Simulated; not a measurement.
# Au3In3Yb3, PBE: a self-consistent calculation at fixed positions

Program: an electronic-structure code (development build), plane waves with its own PAW datasets. The cell matches entry 1510199 of the Crystallography Open Database, at 0.981 times its volume per atom.

## Input

Lengths are in Å, energies in eV and positions fractional. Keys for the starting density, mixing and convergence are left out.

```yaml
crystal:
  lattice:
    - [3.829462, 6.632818, 0.0]
    - [-3.829462, 6.632818, 0.0]
    - [0.0, 0.0, 4.00136]
  atoms:
    - { symbol: Au, position: [0.3333, 0.3334, 0.0] }
    - { symbol: Au, position: [0.6667, 0.6666, 0.0] }
    - { symbol: Au, position: [0.0, 0.0, 0.5] }
    - { symbol: In, position: [0.245, 0.755, 0.0] }
    - { symbol: In, position: [0.755, 0.0, 0.0] }
    - { symbol: In, position: [0.0, 0.245, 0.0] }
    - { symbol: Yb, position: [0.585, 0.415, 0.5] }
    - { symbol: Yb, position: [0.415, 0.0, 0.5] }
    - { symbol: Yb, position: [0.0, 0.585, 0.5] }
kpoints:
  mp_grid: { grid: [3, 3, 5], shift: [0.0, 0.0, 0.0] }
magnetization:
  spin_polarized: false
scf:
  occupations: { method: fermi_dirac }
  lower_state_search: "off"
hamiltonian:
  pseudopotentials: { kind: paw }
  xc: pbe
basis:
  ecutwfc: 420
```

## Result

- Free energy: -97632.7383 eV per cell, -10848.0820 eV per atom (its zero depends on the PAW datasets)
- Energy extrapolated to zero smearing: -97632.5283 eV per cell
- Valence electrons: 168
- k-points at the start of the run: 12
- Spin: not polarised

Electrons near each atom are the smooth valence density's integral over a sphere (radii in Å: Au 1.40, In 1.40, Yb 1.40). The spheres may overlap, only waves up to 11 Å⁻¹ are summed, and the values aren't ionic charges.

| Atom | Electrons |
|---|---|
| Au 1 | 17.92 |
| Au 2 | 17.92 |
| Au 3 | 18.07 |
| In 4 | 11.57 |
| In 5 | 11.57 |
| In 6 | 11.57 |
| Yb 7 | 22.03 |
| Yb 8 | 22.03 |
| Yb 9 | 22.03 |

Long-wave Fourier components of the smooth valence density, as its integral over the cell times exp(-iG·r), in electrons:

| h k l | d, Å | Re | Im |
|---|---|---|---|
| 0 1 0 | 6.633 | -3.63 | 0.00 |
| 1 1 0 | 6.633 | -3.61 | 0.00 |
| 1 0 0 | 6.633 | -3.61 | 0.00 |
| 0 0 1 | 4.001 | -14.4 | 0.00 |
| 1 2 0 | 3.829 | 10.4 | -17.6 |
| 1 -1 0 | 3.829 | 10.4 | -17.6 |
| 2 1 0 | 3.829 | 10.4 | 17.6 |
| 0 1 1 | 3.426 | -4.41 | 0.00 |
| 0 1 -1 | 3.426 | -4.41 | 0.00 |
| 1 0 1 | 3.426 | -4.39 | 0.00 |
| 1 0 -1 | 3.426 | -4.39 | 0.00 |
| 1 1 1 | 3.426 | -4.39 | 0.00 |
| 1 1 -1 | 3.426 | -4.39 | 0.00 |
| 0 2 0 | 3.316 | 25.9 | 0.00 |

This state isn't known to be the ground state.
